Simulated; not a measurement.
# SrAs2Cu4, a composed functional: a self-consistent calculation at fixed positions

Program: an electronic-structure code (development build), plane waves with its own PAW datasets. The cell is strained, with displaced atoms. It was generated, and needn't be a real material.

## Input

Lengths are in Å, energies in eV and positions fractional. Keys for the starting density, mixing and convergence are left out.

```yaml
crystal:
  lattice:
    - [2.140957, 3.690177, 0.080338]
    - [-2.025904, 3.623751, 0.034116]
    - [0.047621, -2.315071, 7.861785]
  atoms:
    - { symbol: Sr, position: [0.998653, 0.003157, 0.012958] }
    - { symbol: As, position: [0.232815, 0.230209, 0.741615] }
    - { symbol: As, position: [0.760005, 0.725451, 0.236109] }
    - { symbol: Cu, position: [0.123832, 0.170345, 0.432428] }
    - { symbol: Cu, position: [0.865215, 0.864271, 0.579847] }
    - { symbol: Cu, position: [0.468391, 0.384506, 0.317936] }
    - { symbol: Cu, position: [0.597506, 0.543264, 0.676055] }
kpoints:
  mp_grid: { grid: [5, 5, 3], shift: [0.5, 0.0, 0.0] }
magnetization:
  spin_polarized: false
scf:
  occupations: { method: fermi_dirac }
  lower_state_search: "off"
hamiltonian:
  pseudopotentials: { kind: paw }
  xc: { exchange: { pbe: 0.55, rpw86: 0.45 }, correlation: lyp }
basis:
  ecutwfc: 420
```

## Result

- Free energy: -39856.2018 eV per cell, -5693.7431 eV per atom (its zero depends on the PAW datasets)
- Energy extrapolated to zero smearing: -39856.1818 eV per cell
- Valence electrons: 116
- k-points at the start of the run: 38
- Spin: not polarised

Electrons near each atom are the smooth valence density's integral over a sphere (radii in Å: Sr 1.40, As 1.40, Cu 1.40). The spheres may overlap, only waves up to 11 Å⁻¹ are summed, and the values aren't ionic charges.

| Atom | Electrons |
|---|---|
| Sr 1 | 8.12 |
| As 2 | 14.31 |
| As 3 | 14.29 |
| Cu 4 | 18.62 |
| Cu 5 | 18.61 |
| Cu 6 | 18.68 |
| Cu 7 | 18.77 |

Long-wave Fourier components of the smooth valence density, as its integral over the cell times exp(-iG·r), in electrons:

| h k l | d, Å | Re | Im |
|---|---|---|---|
| 0 0 1 | 7.896 | -39.1 | 0.27 |
| 0 0 2 | 3.948 | -18.3 | -6.56 |
| 1 0 0 | 3.643 | 0.95 | 6.83 |
| 1 1 -1 | 3.595 | -7.61 | -0.53 |
| 0 1 0 | 3.529 | -3.78 | -8.25 |
| 1 1 0 | 3.522 | -3.44 | -2.79 |
| 1 0 -1 | 3.470 | -2.80 | -4.35 |
| 0 1 -1 | 3.422 | 3.43 | 4.30 |
| 1 0 1 | 3.167 | -1.17 | 1.47 |
| 1 1 -2 | 3.068 | 5.00 | 0.96 |
| 0 1 1 | 3.054 | -2.41 | 7.22 |
| 1 1 1 | 2.937 | 10.9 | 1.14 |
| 0 1 -2 | 2.856 | -0.02 | 1.86 |
| 1 0 -2 | 2.853 | 4.64 | -1.39 |

This state isn't known to be the ground state.
